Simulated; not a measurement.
# Ce3Pd3Cu3, a composed functional: a self-consistent calculation at fixed positions

Program: an electronic-structure code (development build), plane waves with its own PAW datasets. The cell is a known structure type with other elements put in, at an estimated volume. It was generated, and needn't be a real material.

## Input

Lengths are in Å, energies in eV and positions fractional. Keys for the starting density, mixing and convergence are left out.

```yaml
crystal:
  lattice:
    - [3.76998224, 6.52979689, 0.0]
    - [-3.76998224, 6.52979689, 0.0]
    - [0.0, 0.0, 4.03254899]
  atoms:
    - { symbol: Ce, position: [0.58362, 0.41638, 0.5] }
    - { symbol: Ce, position: [0.41638, 0.0, 0.5] }
    - { symbol: Ce, position: [0.0, 0.58362, 0.5] }
    - { symbol: Pd, position: [0.0, 0.0, 0.5] }
    - { symbol: Cu, position: [0.2375, 0.7625, 0.0] }
    - { symbol: Cu, position: [0.7625, 0.0, 0.0] }
    - { symbol: Cu, position: [0.0, 0.2375, 0.0] }
    - { symbol: Pd, position: [0.3333, 0.3334, 0.0] }
    - { symbol: Pd, position: [0.6667, 0.6666, 0.0] }
kpoints:
  mp_grid: { grid: [3, 3, 5], shift: [0.0, 0.0, 0.0] }
magnetization:
  spin_polarized: false
scf:
  occupations: { method: gaussian, width: 0.0195 }
  lower_state_search: standard
hamiltonian:
  pseudopotentials: { kind: paw }
  xc: { exchange: r2scan, correlation: pbesol }
basis:
  ecutwfc: 500
```

## Result

- Free energy: -60692.1219 eV per cell, -6743.5691 eV per atom (its zero depends on the PAW datasets)
- Energy extrapolated to zero smearing: -60692.1197 eV per cell
- Valence electrons: 147
- k-points at the start of the run: 12
- Spin: not polarised

Electrons near each atom are the smooth valence density's integral over a sphere (radii in Å: Ce 1.40, Pd 1.40, Cu 1.40). The spheres may overlap, only waves up to 11 Å⁻¹ are summed, and the values aren't ionic charges.

| Atom | Electrons |
|---|---|
| Ce 1 | 9.24 |
| Ce 2 | 9.23 |
| Ce 3 | 9.24 |
| Pd 4 | 17.32 |
| Cu 5 | 18.31 |
| Cu 6 | 18.31 |
| Cu 7 | 18.31 |
| Pd 8 | 17.35 |
| Pd 9 | 17.35 |

Long-wave Fourier components of the smooth valence density, as its integral over the cell times exp(-iG·r), in electrons:

| h k l | d, Å | Re | Im |
|---|---|---|---|
| 0 1 0 | 6.530 | 13.7 | 0.00 |
| 1 1 0 | 6.530 | 13.8 | 0.00 |
| 1 0 0 | 6.530 | 13.8 | 0.00 |
| 0 0 1 | 4.032 | 42.8 | 0.00 |
| 1 2 0 | 3.770 | 19.9 | 17.7 |
| 1 -1 0 | 3.770 | 19.9 | 17.7 |
| 2 1 0 | 3.770 | 19.9 | -17.7 |
| 0 1 1 | 3.431 | -3.93 | 0.00 |
| 0 1 -1 | 3.431 | -3.93 | 0.00 |
| 1 1 1 | 3.431 | -3.91 | 0.00 |
| 1 1 -1 | 3.431 | -3.91 | 0.00 |
| 1 0 1 | 3.431 | -3.91 | 0.00 |
| 1 0 -1 | 3.431 | -3.91 | 0.00 |
| 0 2 0 | 3.265 | -4.47 | 0.00 |

This state isn't known to be the ground state.
